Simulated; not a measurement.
# Eu2Au2In8, PBE: a self-consistent calculation at fixed positions

Program: an electronic-structure code (development build), plane waves with its own PAW datasets. The cell is a slab in vacuum. It was generated, and needn't be a real material.

## Input

Lengths are in Å, energies in eV and positions fractional. Keys for the starting density, mixing and convergence are left out.

```yaml
crystal:
  lattice:
    - [9.097843, 0.0, 0.0]
    - [1.3609, -8.649137, 0.0]
    - [0.0, 0.0, 13.960681]
  atoms:
    - { symbol: Eu, position: [0.2314, 0.678443, 0.078763] }
    - { symbol: Eu, position: [0.674154, 0.147774, 0.139942] }
    - { symbol: Au, position: [0.454337, 0.502341, 0.270249] }
    - { symbol: Au, position: [0.36841, 0.042903, 0.23416] }
    - { symbol: In, position: [0.562142, 0.786922, 0.188] }
    - { symbol: In, position: [0.281842, 0.326741, 0.134958] }
    - { symbol: In, position: [0.337663, 0.026668, 0.022792] }
    - { symbol: In, position: [0.598575, 0.480091, 0.077542] }
    - { symbol: In, position: [0.864779, 0.73612, 0.02432] }
    - { symbol: In, position: [0.039719, 0.058021, 0.187701] }
    - { symbol: In, position: [0.895618, 0.774257, 0.242867] }
    - { symbol: In, position: [0.956509, 0.385322, 0.1094] }
kpoints:
  mp_grid: { grid: [2, 2, 1], shift: [0.5, 0.0, 0.0] }
magnetization:
  spin_polarized: false
scf:
  occupations: { method: fermi_dirac }
  lower_state_search: "off"
hamiltonian:
  pseudopotentials: { kind: paw }
  xc: pbe
basis:
  ecutwfc: 420
```

## Result

- Free energy: -88597.5079 eV per cell, -7383.1257 eV per atom (its zero depends on the PAW datasets)
- Energy extrapolated to zero smearing: -88596.4892 eV per cell
- Valence electrons: 176
- k-points at the start of the run: 2
- Spin: not polarised

Electrons near each atom are the smooth valence density's integral over a sphere (radii in Å: Eu 1.40, Au 1.40, In 1.40). The spheres may overlap, only waves up to 11 Å⁻¹ are summed, and the values aren't ionic charges.

| Atom | Electrons |
|---|---|
| Eu 1 | 14.68 |
| Eu 2 | 14.69 |
| Au 3 | 17.68 |
| Au 4 | 17.77 |
| In 5 | 11.41 |
| In 6 | 11.45 |
| In 7 | 11.34 |
| In 8 | 11.41 |
| In 9 | 11.32 |
| In 10 | 11.36 |
| In 11 | 11.33 |
| In 12 | 11.35 |

Long-wave Fourier components of the smooth valence density, as its integral over the cell times exp(-iG·r), in electrons:

| h k l | d, Å | Re | Im |
|---|---|---|---|
| 0 0 1 | 13.961 | 88.6 | -120 |
| 1 0 0 | 8.987 | -23.5 | -13.7 |
| 0 1 0 | 8.649 | 1.96 | 6.24 |
| 1 0 1 | 7.557 | -10.5 | 17.3 |
| 1 0 -1 | 7.557 | 8.61 | -26.6 |
| 0 1 1 | 7.353 | -1.90 | -1.56 |
| 0 1 -1 | 7.353 | -0.28 | 6.43 |
| 0 0 2 | 6.980 | -26.8 | -82.5 |
| 1 1 0 | 6.781 | -3.95 | 1.02 |
| 1 1 1 | 6.099 | -4.72 | -2.37 |
| 1 1 -1 | 6.099 | -7.36 | 0.22 |
| 1 -1 0 | 5.798 | 14.1 | -16.2 |
| 1 0 2 | 5.513 | 16.3 | 3.85 |
| 1 0 -2 | 5.513 | 19.7 | 2.51 |

This state isn't known to be the ground state.
